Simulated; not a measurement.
# Mg2Cd6, r2SCAN0: a self-consistent calculation at fixed positions

Program: an electronic-structure code (development build), plane waves with its own PAW datasets. The cell is strained, with displaced atoms. It was generated, and needn't be a real material.

## Input

Lengths are in Å, energies in eV and positions fractional. Keys for the starting density, mixing and convergence are left out.

```yaml
crystal:
  lattice:
    - [5.926212, 0.00829, 0.015015]
    - [-2.955927, 5.265252, -0.047124]
    - [0.012152, -0.037023, 4.95596]
  atoms:
    - { symbol: Mg, position: [0.318115, 0.65303, 0.279507] }
    - { symbol: Mg, position: [0.665451, 0.328103, 0.742825] }
    - { symbol: Cd, position: [0.839317, 0.663895, 0.217804] }
    - { symbol: Cd, position: [0.154918, 0.819543, 0.708608] }
    - { symbol: Cd, position: [0.327436, 0.137268, 0.266425] }
    - { symbol: Cd, position: [0.17094, 0.332847, 0.737967] }
    - { symbol: Cd, position: [0.829749, 0.162851, 0.245888] }
    - { symbol: Cd, position: [0.697362, 0.839484, 0.746587] }
kpoints:
  mp_grid: { grid: [2, 2, 2], shift: [0, 0, 0] }
magnetization:
  spin_polarized: false
scf:
  occupations: { method: cold, width: 0.0504 }
hamiltonian:
  pseudopotentials: { kind: paw }
  xc: r2scan0
basis:
  ecutwfc: 500
```

## Result

The hybrid ran on the mesh above. Its free energy and density were then corrected to a 4×4×4 mesh, by adding the change that an r2SCAN run showed between the two meshes.

- Free energy: -53459.6583 eV per cell, -6682.4573 eV per atom (its zero depends on the PAW datasets)
- Valence electrons: 140
- k-points at the start of the run: 8
- Spin: not polarised

Electrons near each atom are the smooth valence density's integral over a sphere (radii in Å: Mg 1.40, Cd 1.40). The spheres may overlap, only waves up to 11 Å⁻¹ are summed, and the values aren't ionic charges.

| Atom | Electrons |
|---|---|
| Mg 1 | 8.98 |
| Mg 2 | 8.95 |
| Cd 3 | 18.86 |
| Cd 4 | 18.90 |
| Cd 5 | 18.87 |
| Cd 6 | 18.85 |
| Cd 7 | 18.85 |
| Cd 8 | 18.85 |

Long-wave Fourier components of the smooth valence density, as its integral over the cell times exp(-iG·r), in electrons:

| h k l | d, Å | Re | Im |
|---|---|---|---|
| 0 1 0 | 5.269 | 10.3 | 1.67 |
| 1 0 0 | 5.172 | 13.8 | 0.96 |
| 1 -1 0 | 5.159 | 7.70 | -3.13 |
| 0 0 1 | 4.955 | -5.88 | -0.05 |
| 0 1 -1 | 3.637 | 8.95 | 2.36 |
| 1 -1 1 | 3.595 | -10.3 | 5.33 |
| 1 0 -1 | 3.583 | -9.25 | 7.52 |
| 0 1 1 | 3.583 | -14.1 | -2.78 |
| 1 0 1 | 3.573 | 10.6 | 10.7 |
| 1 -1 -1 | 3.553 | 15.6 | -4.80 |
| 1 1 0 | 3.025 | -12.6 | 5.10 |
| 1 -2 0 | 3.018 | -13.7 | -3.80 |
| 2 -1 0 | 2.963 | -12.0 | 3.57 |
| 0 2 0 | 2.635 | -38.5 | -3.49 |

This state isn't known to be the ground state.
